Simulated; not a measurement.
# Os2Zr2Si2, LDA: a self-consistent calculation at fixed positions

Program: an electronic-structure code (development build), plane waves with its own PAW datasets. The cell is a known structure type with other elements put in, then strained and with its atoms displaced. It was generated, and needn't be a real material.

## Input

Lengths are in Å, energies in eV and positions fractional. Keys for the starting density, mixing and convergence are left out.

```yaml
crystal:
  lattice:
    - [4.012892, 0.005145, 0.024616]
    - [0.005145, 3.606551, -0.04234]
    - [0.048045, -0.082641, 7.283885]
  atoms:
    - { symbol: Os, position: [0.971316, 0.990524, 0.989775] }
    - { symbol: Os, position: [0.492307, 0.475301, 0.000648] }
    - { symbol: Zr, position: [0.496113, 0.008347, 0.642078] }
    - { symbol: Zr, position: [0.023108, 0.497001, 0.354358] }
    - { symbol: Si, position: [0.468576, 0.997224, 0.248558] }
    - { symbol: Si, position: [0.99477, 0.511931, 0.729266] }
kpoints:
  mp_grid: { grid: [5, 5, 3], shift: [0.5, 0.0, 0.5] }
magnetization:
  spin_polarized: false
scf:
  occupations: { method: fermi_dirac }
  lower_state_search: "off"
hamiltonian:
  pseudopotentials: { kind: paw }
  xc: lda
basis:
  ecutwfc: 420
```

## Result

- Free energy: -31611.4034 eV per cell, -5268.5672 eV per atom (its zero depends on the PAW datasets)
- Energy extrapolated to zero smearing: -31611.2875 eV per cell
- Valence electrons: 64
- k-points at the start of the run: 38
- Spin: not polarised

Electrons near each atom are the smooth valence density's integral over a sphere (radii in Å: Os 1.40, Zr 1.40, Si 1.40). The spheres may overlap, only waves up to 11 Å⁻¹ are summed, and the values aren't ionic charges.

| Atom | Electrons |
|---|---|
| Os 1 | 14.89 |
| Os 2 | 14.91 |
| Zr 3 | 10.04 |
| Zr 4 | 10.06 |
| Si 5 | 3.68 |
| Si 6 | 3.63 |

Long-wave Fourier components of the smooth valence density, as its integral over the cell times exp(-iG·r), in electrons:

| h k l | d, Å | Re | Im |
|---|---|---|---|
| 0 0 1 | 7.282 | 15.5 | 0.69 |
| 1 0 0 | 4.013 | -0.21 | -0.18 |
| 0 0 2 | 3.641 | 14.7 | 0.73 |
| 0 1 0 | 3.606 | 0.10 | -1.38 |
| 1 0 1 | 3.534 | -1.45 | -4.98 |
| 1 0 -1 | 3.496 | 0.94 | 9.15 |
| 0 1 -1 | 3.261 | 0.13 | -8.83 |
| 0 1 1 | 3.202 | 0.20 | 7.41 |
| 1 0 2 | 2.714 | 0.05 | 12.4 |
| 1 1 0 | 2.686 | 3.96 | 4.21 |
| 1 0 -2 | 2.679 | -0.80 | -9.31 |
| 1 -1 0 | 2.678 | 4.30 | 0.31 |
| 0 1 -2 | 2.592 | 0.41 | 7.38 |
| 1 -1 1 | 2.535 | 21.3 | 0.32 |

This state isn't known to be the ground state.
